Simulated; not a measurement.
# K2Au2F12, PBE: a self-consistent calculation at fixed positions

Program: an electronic-structure code (development build), plane waves with its own PAW datasets. The cell is a slab in vacuum. It was generated, and needn't be a real material.

## Input

Lengths are in Å, energies in eV and positions fractional. Keys for the starting density, mixing and convergence are left out.

```yaml
crystal:
  lattice:
    - [4.883697, 0.0, 0.0]
    - [-0.607294, 4.818186, 0.0]
    - [0.0, 0.0, 21.676501]
  atoms:
    - { symbol: K, position: [0.477697, 0.486423, 0.024201] }
    - { symbol: K, position: [0.349713, 0.324865, 0.243731] }
    - { symbol: Au, position: [0.918314, 0.886291, 0.13126] }
    - { symbol: Au, position: [0.790992, 0.741902, 0.351364] }
    - { symbol: F, position: [0.81675, 0.144837, 0.200826] }
    - { symbol: F, position: [0.698912, 0.986534, 0.410486] }
    - { symbol: F, position: [0.149318, 0.815055, 0.195543] }
    - { symbol: F, position: [0.034909, 0.644728, 0.40777] }
    - { symbol: F, position: [0.194227, 0.153864, 0.122438] }
    - { symbol: F, position: [0.041861, 0.039672, 0.333329] }
    - { symbol: F, position: [0.688071, 0.010023, 0.072839] }
    - { symbol: F, position: [0.530446, 0.836212, 0.283486] }
    - { symbol: F, position: [0.00888, 0.680791, 0.074682] }
    - { symbol: F, position: [0.864356, 0.533589, 0.287417] }
    - { symbol: F, position: [0.625319, 0.605867, 0.139828] }
    - { symbol: F, position: [0.509275, 0.449847, 0.3621] }
kpoints:
  mp_grid: { grid: [4, 4, 1], shift: [0.0, 0.0, 0.0] }
magnetization:
  spin_polarized: false
scf:
  occupations: { method: fermi_dirac }
  lower_state_search: "off"
hamiltonian:
  pseudopotentials: { kind: paw }
  xc: pbe
basis:
  ecutwfc: 420
```

## Result

- Free energy: -39059.5910 eV per cell, -2441.2244 eV per atom (its zero depends on the PAW datasets)
- Energy extrapolated to zero smearing: -39059.5181 eV per cell
- Valence electrons: 140
- k-points at the start of the run: 10
- Spin: not polarised

Electrons near each atom are the smooth valence density's integral over a sphere (radii in Å: K 1.40, Au 1.40, F 0.96). The spheres may overlap, only waves up to 11 Å⁻¹ are summed, and the values aren't ionic charges.

| Atom | Electrons |
|---|---|
| K 1 | 7.80 |
| K 2 | 7.85 |
| Au 3 | 19.91 |
| Au 4 | 19.43 |
| F 5 | 6.61 |
| F 6 | 6.70 |
| F 7 | 6.71 |
| F 8 | 6.71 |
| F 9 | 6.83 |
| F 10 | 6.75 |
| F 11 | 6.78 |
| F 12 | 6.65 |
| F 13 | 6.97 |
| F 14 | 6.81 |
| F 15 | 6.74 |
| F 16 | 6.70 |

Long-wave Fourier components of the smooth valence density, as its integral over the cell times exp(-iG·r), in electrons:

| h k l | d, Å | Re | Im |
|---|---|---|---|
| 0 0 1 | 21.677 | 13.9 | -101 |
| 0 0 2 | 10.838 | -22.2 | -5.84 |
| 0 0 3 | 7.226 | 12.2 | -32.2 |
| 0 0 4 | 5.419 | -38.0 | -15.5 |
| 1 0 0 | 4.845 | 16.0 | 29.7 |
| 0 1 0 | 4.818 | 9.20 | 31.8 |
| 1 0 1 | 4.729 | 22.9 | -19.9 |
| 1 0 -1 | 4.729 | -19.0 | 8.39 |
| 0 1 1 | 4.703 | 27.8 | -12.1 |
| 0 1 -1 | 4.703 | -16.6 | 6.04 |
| 1 0 2 | 4.423 | -14.3 | -10.5 |
| 1 0 -2 | 4.423 | 5.01 | 8.22 |
| 0 1 2 | 4.403 | -9.82 | -15.3 |
| 0 1 -2 | 4.403 | 1.80 | 14.1 |

This state isn't known to be the ground state.
